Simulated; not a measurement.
# GdPb3, PBE: a self-consistent calculation at fixed positions

Program: an electronic-structure code (development build), plane waves with its own PAW datasets. The cell is strained, with displaced atoms. It was generated, and needn't be a real material.

## Input

Lengths are in Å, energies in eV and positions fractional. Keys for the starting density, mixing and convergence are left out.

```yaml
crystal:
  lattice:
    - [4.834296, 0.023174, 0.010425]
    - [0.023174, 4.807965, -0.008403]
    - [0.010425, -0.008403, 4.810374]
  atoms:
    - { symbol: Gd, position: [0.010016, 0.911235, 0.960534] }
    - { symbol: Pb, position: [0.010017, 0.397701, 0.490348] }
    - { symbol: Pb, position: [0.498841, 0.994601, 0.437562] }
    - { symbol: Pb, position: [0.509237, 0.459344, 0.977377] }
kpoints:
  mp_grid: { grid: [4, 4, 4], shift: [0.0, 0.5, 0.5] }
magnetization:
  spin_polarized: true
scf:
  occupations: { method: fermi_dirac }
hamiltonian:
  pseudopotentials: { kind: paw }
  xc: pbe
basis:
  ecutwfc: 420
```

## Result

- Free energy: -45052.5066 eV per cell, -11263.1266 eV per atom (its zero depends on the PAW datasets)
- Energy extrapolated to zero smearing: -45052.4527 eV per cell
- Valence electrons: 60
- k-points at the start of the run: 32
- Spin: collinear
- Total spin moment of the cell: about 6.9 μB

Electrons near each atom are the smooth valence density's integral over a sphere (radii in Å: Gd 1.40, Pb 1.40). The spheres may overlap, only waves up to 11 Å⁻¹ are summed, and the values aren't ionic charges. The spin moments are the program's own, from other spheres that don't overlap.

| Atom | Electrons | Spin moment, μB |
|---|---|---|
| Gd 1 | 15.72 | 6.86 |
| Pb 2 | 12.11 | -0.02 |
| Pb 3 | 12.11 | -0.01 |
| Pb 4 | 12.09 | -0.01 |

Long-wave Fourier components of the smooth valence density, as the integral over the cell of the density times exp(-iG·r), in electrons:

| h k l | d, Å | Re | Im |
|---|---|---|---|
| 1 0 0 | 4.834 | 3.33 | -1.01 |
| 0 0 1 | 4.810 | 3.64 | 0.23 |
| 0 1 0 | 4.808 | 3.67 | -1.29 |
| 1 1 0 | 3.425 | 2.83 | 2.12 |
| 1 0 1 | 3.417 | 2.16 | 4.71 |
| 0 1 -1 | 3.406 | 1.64 | 10.1 |
| 1 0 -1 | 3.402 | 2.05 | -3.95 |
| 0 1 1 | 3.394 | -1.12 | 6.93 |
| 1 -1 0 | 3.393 | 2.43 | -3.54 |
| 1 1 1 | 2.791 | 25.5 | 15.9 |
| 1 1 -1 | 2.789 | 28.8 | 3.81 |
| 1 -1 1 | 2.780 | 27.7 | -6.38 |
| 1 -1 -1 | 2.765 | 23.5 | -17.9 |
| 2 0 0 | 2.417 | 25.4 | -2.36 |

This state isn't known to be the ground state.
